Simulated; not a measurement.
# Bi4Cu4, a composed functional: a self-consistent calculation at fixed positions

Program: an electronic-structure code (development build), plane waves with its own PAW datasets. The cell is strained, with displaced atoms. It was generated, and needn't be a real material.

## Input

Lengths are in Å, energies in eV and positions fractional. Keys for the starting density, mixing and convergence are left out.

```yaml
crystal:
  lattice:
    - [5.152751, 0.000218, 9.3e-05]
    - [0.000178, 4.201855, -6.1e-05]
    - [0.000141, -0.000113, 7.813952]
  atoms:
    - { symbol: Bi, position: [0.250092, 0.508669, 0.175972] }
    - { symbol: Bi, position: [0.744544, 0.500403, 0.81723] }
    - { symbol: Cu, position: [0.254359, 0.999499, 0.409177] }
    - { symbol: Cu, position: [0.752431, 0.999417, 0.582013] }
    - { symbol: Bi, position: [0.253241, 0.998678, 0.758608] }
    - { symbol: Bi, position: [0.74297, 0.996007, 0.241615] }
    - { symbol: Cu, position: [0.999746, 0.495945, 0.500135] }
    - { symbol: Cu, position: [0.497111, 0.507953, 0.49481] }
kpoints:
  mp_grid: { grid: [4, 4, 3], shift: [0.0, 0.5, 0.0] }
magnetization:
  spin_polarized: false
scf:
  occupations: { method: methfessel_paxton, width: 0.2711 }
  lower_state_search: "off"
hamiltonian:
  pseudopotentials: { kind: paw }
  xc: { exchange: { rpw86: 0.46, pbe: 0.54 }, correlation: lyp }
basis:
  ecutwfc: 420
```

## Result

- Free energy: -76232.8023 eV per cell, -9529.1003 eV per atom (its zero depends on the PAW datasets)
- Energy extrapolated to zero smearing: -76232.8023 eV per cell
- Valence electrons: 136
- k-points at the start of the run: 24
- Spin: not polarised

Electrons near each atom are the smooth valence density's integral over a sphere (radii in Å: Bi 1.40, Cu 1.40). The spheres may overlap, only waves up to 11 Å⁻¹ are summed, and the values aren't ionic charges.

| Atom | Electrons |
|---|---|
| Bi 1 | 12.86 |
| Bi 2 | 12.86 |
| Cu 3 | 18.73 |
| Cu 4 | 18.74 |
| Bi 5 | 12.85 |
| Bi 6 | 12.88 |
| Cu 7 | 18.70 |
| Cu 8 | 18.72 |

Long-wave Fourier components of the smooth valence density, as the integral over the cell of the density times exp(-iG·r), in electrons:

| h k l | d, Å | Re | Im |
|---|---|---|---|
| 0 0 1 | 7.814 | -54.5 | -1.19 |
| 1 0 0 | 5.153 | -1.37 | -0.29 |
| 1 0 1 | 4.302 | -15.1 | 0.22 |
| 1 0 -1 | 4.302 | 15.0 | -1.48 |
| 0 1 0 | 4.202 | 0.01 | 1.46 |
| 0 0 2 | 3.907 | 14.8 | 1.34 |
| 0 1 -1 | 3.701 | -3.31 | 0.22 |
| 0 1 1 | 3.701 | -2.05 | -0.66 |
| 1 1 0 | 3.256 | -0.14 | -0.91 |
| 1 -1 0 | 3.256 | -0.76 | 1.39 |
| 1 0 2 | 3.113 | 16.0 | -1.07 |
| 1 0 -2 | 3.113 | -14.6 | 2.42 |
| 1 1 1 | 3.006 | 15.4 | 0.81 |
| 1 1 -1 | 3.006 | -14.5 | 0.66 |

This state isn't known to be the ground state.
